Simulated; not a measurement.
# Br6Pr2, r2SCAN: a self-consistent calculation at fixed positions

Program: an electronic-structure code (development build), plane waves with its own PAW datasets. The cell is strained, with displaced atoms. It was generated, and needn't be a real material.

## Input

Lengths are in Å, energies in eV and positions fractional. Keys for the starting density, mixing and convergence are left out.

```yaml
crystal:
  lattice:
    - [4.033193, 6.984994, -0.040768]
    - [-3.939715, 6.931024, -0.006402]
    - [-0.019152, -0.015177, 4.43846]
  atoms:
    - { symbol: Br, position: [0.290699, 0.083321, 0.225759] }
    - { symbol: Br, position: [0.899477, 0.411851, 0.734023] }
    - { symbol: Br, position: [0.647425, 0.285245, 0.243727] }
    - { symbol: Br, position: [0.687595, 0.93175, 0.768295] }
    - { symbol: Br, position: [0.091299, 0.60688, 0.24843] }
    - { symbol: Br, position: [0.39715, 0.693041, 0.766794] }
    - { symbol: Pr, position: [0.651424, 0.675007, 0.290951] }
    - { symbol: Pr, position: [0.336346, 0.324813, 0.757828] }
kpoints:
  mp_grid: { grid: [3, 3, 4], shift: [0.0, 0.0, 0.5] }
magnetization:
  spin_polarized: false
scf:
  occupations: { method: fermi_dirac }
  lower_state_search: standard
hamiltonian:
  pseudopotentials: { kind: paw }
  xc: r2scan
basis:
  ecutwfc: 500
```

## Result

- Free energy: -30668.5206 eV per cell, -3833.5651 eV per atom (its zero depends on the PAW datasets)
- Energy extrapolated to zero smearing: -30668.1448 eV per cell
- Valence electrons: 68
- k-points at the start of the run: 18
- Spin: not polarised

Electrons near each atom are the smooth valence density's integral over a sphere (radii in Å: Br 1.40, Pr 1.40). The spheres may overlap, only waves up to 11 Å⁻¹ are summed, and the values aren't ionic charges.

| Atom | Electrons |
|---|---|
| Br 1 | 6.14 |
| Br 2 | 6.16 |
| Br 3 | 6.10 |
| Br 4 | 6.14 |
| Br 5 | 6.13 |
| Br 6 | 6.16 |
| Pr 7 | 10.25 |
| Pr 8 | 10.21 |

Long-wave Fourier components of the smooth valence density, as its integral over the cell times exp(-iG·r), in electrons:

| h k l | d, Å | Re | Im |
|---|---|---|---|
| 1 0 0 | 6.958 | -13.9 | 0.80 |
| 1 1 0 | 6.957 | -12.7 | -1.22 |
| 0 1 0 | 6.878 | -12.1 | -0.18 |
| 0 0 1 | 4.438 | -0.22 | 0.23 |
| 2 1 0 | 4.033 | 5.66 | 2.65 |
| 1 -1 0 | 3.986 | 3.89 | 0.78 |
| 1 2 0 | 3.986 | 6.63 | 1.00 |
| 1 0 -1 | 3.760 | -5.46 | -1.27 |
| 1 1 -1 | 3.753 | 6.93 | 3.33 |
| 0 1 1 | 3.736 | 7.54 | -2.25 |
| 1 1 1 | 3.730 | -5.85 | 0.83 |
| 1 0 1 | 3.724 | 5.03 | -3.46 |
| 0 1 -1 | 3.722 | -4.02 | -0.95 |
| 2 0 0 | 3.479 | -8.27 | -1.12 |

This state isn't known to be the ground state.
